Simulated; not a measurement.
# S4K2Fe2, r2SCAN +U: a self-consistent calculation at fixed positions

Program: an electronic-structure code (development build), plane waves with its own PAW datasets. The cell is a known structure type with other elements put in, at an estimated volume. It was generated, and needn't be a real material.

## Input

Lengths are in Å, energies in eV and positions fractional. Keys for the starting density, mixing and convergence are left out.

```yaml
crystal:
  lattice:
    - [0.0, 0.0, 5.17952868]
    - [6.81365974, 0.0, 0.0]
    - [3.40682987, 5.69556965, -2.58976384]
  atoms:
    - { symbol: S, position: [0.0, 0.244, 0.0] }
    - { symbol: S, position: [0.0, 0.756, 0.0] }
    - { symbol: K, position: [0.329, 0.671, 0.658] }
    - { symbol: K, position: [0.671, 0.329, 0.342] }
    - { symbol: Fe, position: [0.242, 0.0, 0.0] }
    - { symbol: Fe, position: [0.758, 0.0, 0.0] }
    - { symbol: S, position: [0.651, 0.849, 0.302] }
    - { symbol: S, position: [0.349, 0.151, 0.698] }
kpoints:
  mp_grid: { grid: [4, 3, 3], shift: [0.0, 0.0, 0.0] }
magnetization:
  spin_polarized: true
scf:
  occupations: { method: fermi_dirac }
hamiltonian:
  pseudopotentials: { kind: paw }
  xc: r2scan
  hubbard:
    projectors: all-electron-ortho-atomic
    sites: [{ species: Fe, l: d, u: 2.95, j: 0.5 }]
basis:
  ecutwfc: 500
```

## Result

- Free energy: -15684.7084 eV per cell, -1960.5885 eV per atom (its zero depends on the PAW datasets)
- Energy extrapolated to zero smearing: -15684.7083 eV per cell
- Valence electrons: 74
- k-points at the start of the run: 19 (the crystal's symmetry wasn't imposed)
- Spin: collinear
- Total spin moment of the cell: about 0.0 μB

Electrons near each atom are the smooth valence density's integral over a sphere (radii in Å: S 1.32, K 1.40, Fe 1.40). The spheres may overlap, only waves up to 11 Å⁻¹ are summed, and the values aren't ionic charges. The spin moments are the program's own, from other spheres that don't overlap.

| Atom | Electrons | Spin moment, μB |
|---|---|---|
| S 1 | 5.64 | 0.00 |
| S 2 | 5.64 | 0.00 |
| K 3 | 7.80 | 0.00 |
| K 4 | 7.80 | 0.00 |
| Fe 5 | 16.37 | 3.16 |
| Fe 6 | 16.37 | -3.16 |
| S 7 | 5.53 | 0.00 |
| S 8 | 5.53 | 0.00 |

Long-wave Fourier components of the smooth valence density, as the integral over the cell of the density times exp(-iG·r), in electrons:

| h k l | d, Å | Re | Im |
|---|---|---|---|
| 0 1 0 | 5.847 | 27.8 | 0.00 |
| 0 1 1 | 5.847 | 27.8 | 0.00 |
| 0 0 1 | 5.696 | 27.1 | 0.00 |
| 1 0 0 | 4.715 | -1.35 | 0.00 |
| 1 0 -1 | 4.715 | -1.35 | 0.00 |
| 1 1 0 | 4.123 | 6.20 | 0.00 |
| 1 -1 -1 | 4.123 | 6.20 | 0.00 |
| 0 2 1 | 3.407 | 35.1 | 0.00 |
| 1 1 1 | 3.340 | -2.52 | 0.00 |
| 1 -1 0 | 3.340 | -2.52 | 0.00 |
| 1 1 -1 | 3.340 | -2.52 | 0.00 |
| 1 -1 -2 | 3.340 | -2.52 | 0.00 |
| 0 1 -1 | 3.317 | 29.1 | 0.00 |
| 0 1 2 | 3.317 | 29.1 | 0.00 |

This state isn't known to be the ground state.
